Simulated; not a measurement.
# S2Mn2O7, r2SCAN: a self-consistent calculation at fixed positions

Program: an electronic-structure code (development build), plane waves with its own PAW datasets. The cell is a known structure type with other elements put in, at an estimated volume. It was generated, and needn't be a real material.

## Input

Lengths are in Å, energies in eV and positions fractional. Keys for the starting density, mixing and convergence are left out.

```yaml
crystal:
  lattice:
    - [3.393429, 4.404958, 0.0]
    - [3.393429, -4.404958, 0.0]
    - [1.063728, 0.0, -4.711309]
  atoms:
    - { symbol: S, position: [0.77188, 0.77188, 0.4066] }
    - { symbol: S, position: [0.22812, 0.22812, 0.5934] }
    - { symbol: Mn, position: [0.69269, 0.30731, 0.0] }
    - { symbol: Mn, position: [0.30731, 0.69269, 0.0] }
    - { symbol: O, position: [0.6069, 0.6069, 0.7208] }
    - { symbol: O, position: [0.3931, 0.3931, 0.2792] }
    - { symbol: O, position: [0.0, 0.0, 0.5] }
    - { symbol: O, position: [0.6086, 0.926, 0.2164] }
    - { symbol: O, position: [0.074, 0.3914, 0.7836] }
    - { symbol: O, position: [0.3914, 0.074, 0.7836] }
    - { symbol: O, position: [0.926, 0.6086, 0.2164] }
kpoints:
  mp_grid: { grid: [4, 4, 4], shift: [0.5, 0.5, 0.0] }
magnetization:
  spin_polarized: false
scf:
  occupations: { method: cold, width: 0.0514 }
  lower_state_search: "off"
hamiltonian:
  pseudopotentials: { kind: paw }
  xc: r2scan
basis:
  ecutwfc: 500
```

## Result

- Free energy: -13585.2604 eV per cell, -1235.0237 eV per atom (its zero depends on the PAW datasets)
- Energy extrapolated to zero smearing: -13585.2630 eV per cell
- Valence electrons: 84
- k-points at the start of the run: 22
- Spin: not polarised

Electrons near each atom are the smooth valence density's integral over a sphere (radii in Å: S 1.32, Mn 1.40, O 0.95). The spheres may overlap, only waves up to 11 Å⁻¹ are summed, and the values aren't ionic charges.

| Atom | Electrons |
|---|---|
| S 1 | 6.93 |
| S 2 | 6.93 |
| Mn 3 | 14.09 |
| Mn 4 | 14.09 |
| O 5 | 5.71 |
| O 6 | 5.71 |
| O 7 | 5.82 |
| O 8 | 5.70 |
| O 9 | 5.70 |
| O 10 | 5.70 |
| O 11 | 5.70 |

Long-wave Fourier components of the smooth valence density, as its integral over the cell times exp(-iG·r), in electrons:

| h k l | d, Å | Re | Im |
|---|---|---|---|
| 0 1 0 | 5.293 | -9.78 | 0.00 |
| 1 0 0 | 5.293 | -9.78 | 0.00 |
| 0 0 1 | 4.711 | 15.8 | 0.00 |
| 1 -1 0 | 4.405 | -4.06 | 0.00 |
| 0 1 1 | 3.874 | -4.39 | 0.00 |
| 1 0 1 | 3.874 | -4.39 | 0.00 |
| 1 1 0 | 3.310 | 5.26 | 0.00 |
| 0 1 -1 | 3.247 | -18.1 | 0.00 |
| 1 0 -1 | 3.247 | -18.1 | 0.00 |
| 1 -1 1 | 3.218 | -28.1 | 0.00 |
| 1 -1 -1 | 3.218 | -28.1 | 0.00 |
| 1 1 1 | 3.042 | 29.0 | 0.00 |
| 1 -2 0 | 2.684 | 13.5 | 0.00 |
| 2 -1 0 | 2.684 | 13.5 | 0.00 |

This state isn't known to be the ground state.
